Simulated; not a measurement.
# Sr2Cd2Ge2F8, r2SCAN: a self-consistent calculation at fixed positions

Program: an electronic-structure code (development build), plane waves with its own PAW datasets. The cell is a known structure type with other elements put in, then strained and with its atoms displaced. It was generated, and needn't be a real material.

## Input

Lengths are in Å, energies in eV and positions fractional. Keys for the starting density, mixing and convergence are left out.

```yaml
crystal:
  lattice:
    - [-9.228967, -0.068854, 0.105947]
    - [-0.06682, -4.678591, 2.944629]
    - [0.001184, 4.682645, 2.951091]
  atoms:
    - { symbol: Sr, position: [0.000934, 0.931568, 0.988319] }
    - { symbol: Sr, position: [0.508864, 0.966667, 0.002988] }
    - { symbol: Cd, position: [0.252732, 0.612181, 0.25843] }
    - { symbol: Cd, position: [0.74996, 0.27192, 0.561691] }
    - { symbol: Ge, position: [0.246244, 0.26359, 0.701991] }
    - { symbol: Ge, position: [0.74231, 0.73603, 0.323072] }
    - { symbol: F, position: [0.602869, 0.914852, 0.450534] }
    - { symbol: F, position: [0.427993, 0.489868, 0.917634] }
    - { symbol: F, position: [0.905893, 0.916073, 0.49038] }
    - { symbol: F, position: [0.071848, 0.468285, 0.912702] }
    - { symbol: F, position: [0.243982, 0.874999, 0.747338] }
    - { symbol: F, position: [0.753324, 0.694599, 0.899911] }
    - { symbol: F, position: [0.270555, 0.165533, 0.307369] }
    - { symbol: F, position: [0.763262, 0.375975, 0.205453] }
kpoints:
  mp_grid: { grid: [2, 4, 4], shift: [0.0, 0.5, 0.5] }
magnetization:
  spin_polarized: false
scf:
  occupations: { method: fermi_dirac }
  lower_state_search: "off"
hamiltonian:
  pseudopotentials: { kind: paw }
  xc: r2scan
basis:
  ecutwfc: 500
```

## Result

- Free energy: -38732.6054 eV per cell, -2766.6147 eV per atom (its zero depends on the PAW datasets)
- Energy extrapolated to zero smearing: -38732.5712 eV per cell
- Valence electrons: 144
- k-points at the start of the run: 16
- Spin: not polarised

Electrons near each atom are the smooth valence density's integral over a sphere (radii in Å: Sr 1.40, Cd 1.40, Ge 1.40, F 0.96). The spheres may overlap, only waves up to 11 Å⁻¹ are summed, and the values aren't ionic charges.

| Atom | Electrons |
|---|---|
| Sr 1 | 7.91 |
| Sr 2 | 7.91 |
| Cd 3 | 18.72 |
| Cd 4 | 18.82 |
| Ge 5 | 12.77 |
| Ge 6 | 14.94 |
| F 7 | 6.96 |
| F 8 | 6.71 |
| F 9 | 6.77 |
| F 10 | 6.74 |
| F 11 | 6.71 |
| F 12 | 6.73 |
| F 13 | 6.72 |
| F 14 | 6.78 |

Long-wave Fourier components of the smooth valence density, as its integral over the cell times exp(-iG·r), in electrons:

| h k l | d, Å | Re | Im |
|---|---|---|---|
| 1 0 0 | 9.226 | -0.31 | 2.34 |
| 0 0 1 | 4.992 | -8.11 | -7.32 |
| 0 1 0 | 4.984 | -4.91 | 4.05 |
| 0 1 -1 | 4.680 | -32.3 | 6.87 |
| 2 0 0 | 4.613 | -56.1 | 0.42 |
| 1 1 0 | 4.436 | -3.04 | 8.33 |
| 1 0 1 | 4.411 | 5.50 | -14.7 |
| 1 0 -1 | 4.370 | -5.20 | -21.7 |
| 1 -1 0 | 4.337 | 2.11 | 7.45 |
| 1 1 -1 | 4.199 | -14.3 | 0.01 |
| 1 -1 1 | 4.149 | 14.3 | 3.21 |
| 2 1 0 | 3.432 | 21.7 | 7.18 |
| 2 0 1 | 3.407 | 31.9 | 13.3 |
| 2 0 -1 | 3.369 | 28.8 | -13.4 |

This state isn't known to be the ground state.
